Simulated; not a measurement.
# Se4Li4, r2SCAN: a self-consistent calculation at fixed positions

Program: an electronic-structure code (development build), plane waves with its own PAW datasets. The cell is a known structure type with other elements put in, at an estimated volume. It was generated, and needn't be a real material.

## Input

Lengths are in Å, energies in eV and positions fractional. Keys for the starting density, mixing and convergence are left out.

```yaml
crystal:
  lattice:
    - [0.0, 3.461281, 0.0]
    - [5.620089, -1.730641, 0.0]
    - [2.515765, 0.0, -7.802939]
  atoms:
    - { symbol: Se, position: [0.8596, 0.7192, 0.6153] }
    - { symbol: Se, position: [0.1404, 0.2808, 0.3847] }
    - { symbol: Li, position: [0.1993, 0.3986, 0.7156] }
    - { symbol: Li, position: [0.8007, 0.6014, 0.2844] }
    - { symbol: Li, position: [0.825, 0.65, 0.9845] }
    - { symbol: Li, position: [0.175, 0.35, 0.0155] }
    - { symbol: Se, position: [0.5375, 0.075, 0.7832] }
    - { symbol: Se, position: [0.4625, 0.925, 0.2168] }
kpoints:
  mp_grid: { grid: [6, 4, 3], shift: [0.5, 0.0, 0.0] }
magnetization:
  spin_polarized: false
scf:
  occupations: { method: fermi_dirac, width: 0.0997 }
  lower_state_search: "off"
hamiltonian:
  pseudopotentials: { kind: paw }
  xc: r2scan
basis:
  ecutwfc: 500
```

## Result

- Free energy: -22734.5336 eV per cell, -2841.8167 eV per atom (its zero depends on the PAW datasets)
- Energy extrapolated to zero smearing: -22734.4481 eV per cell
- Valence electrons: 76
- k-points at the start of the run: 36
- Spin: not polarised

Electrons near each atom are the smooth valence density's integral over a sphere (radii in Å: Se 1.40, Li 1.40). The spheres may overlap, only waves up to 11 Å⁻¹ are summed, and the values aren't ionic charges.

| Atom | Electrons |
|---|---|
| Se 1 | 14.78 |
| Se 2 | 14.78 |
| Li 3 | 3.08 |
| Li 4 | 3.08 |
| Li 5 | 2.44 |
| Li 6 | 2.44 |
| Se 7 | 14.81 |
| Se 8 | 14.81 |

Long-wave Fourier components of the smooth valence density, as its integral over the cell times exp(-iG·r), in electrons:

| h k l | d, Å | Re | Im |
|---|---|---|---|
| 0 0 1 | 7.803 | -12.2 | 0.00 |
| 0 1 0 | 5.349 | 13.0 | 0.00 |
| 0 1 1 | 5.222 | 4.09 | 0.00 |
| 0 0 2 | 3.901 | -20.0 | 0.00 |
| 0 1 -1 | 3.890 | 9.86 | 0.00 |
| 0 1 2 | 3.747 | 7.04 | 0.00 |
| 1 0 0 | 3.293 | -4.85 | 0.00 |
| 1 -1 0 | 3.293 | -4.85 | 0.00 |
| 1 0 1 | 3.142 | -27.2 | 0.00 |
| 1 -1 -1 | 3.142 | -27.2 | 0.00 |
| 1 -1 1 | 2.936 | -0.27 | 0.00 |
| 1 0 -1 | 2.936 | -0.27 | 0.00 |
| 0 2 1 | 2.808 | 34.2 | 0.00 |
| 0 1 -2 | 2.773 | -38.8 | 0.00 |

This state isn't known to be the ground state.
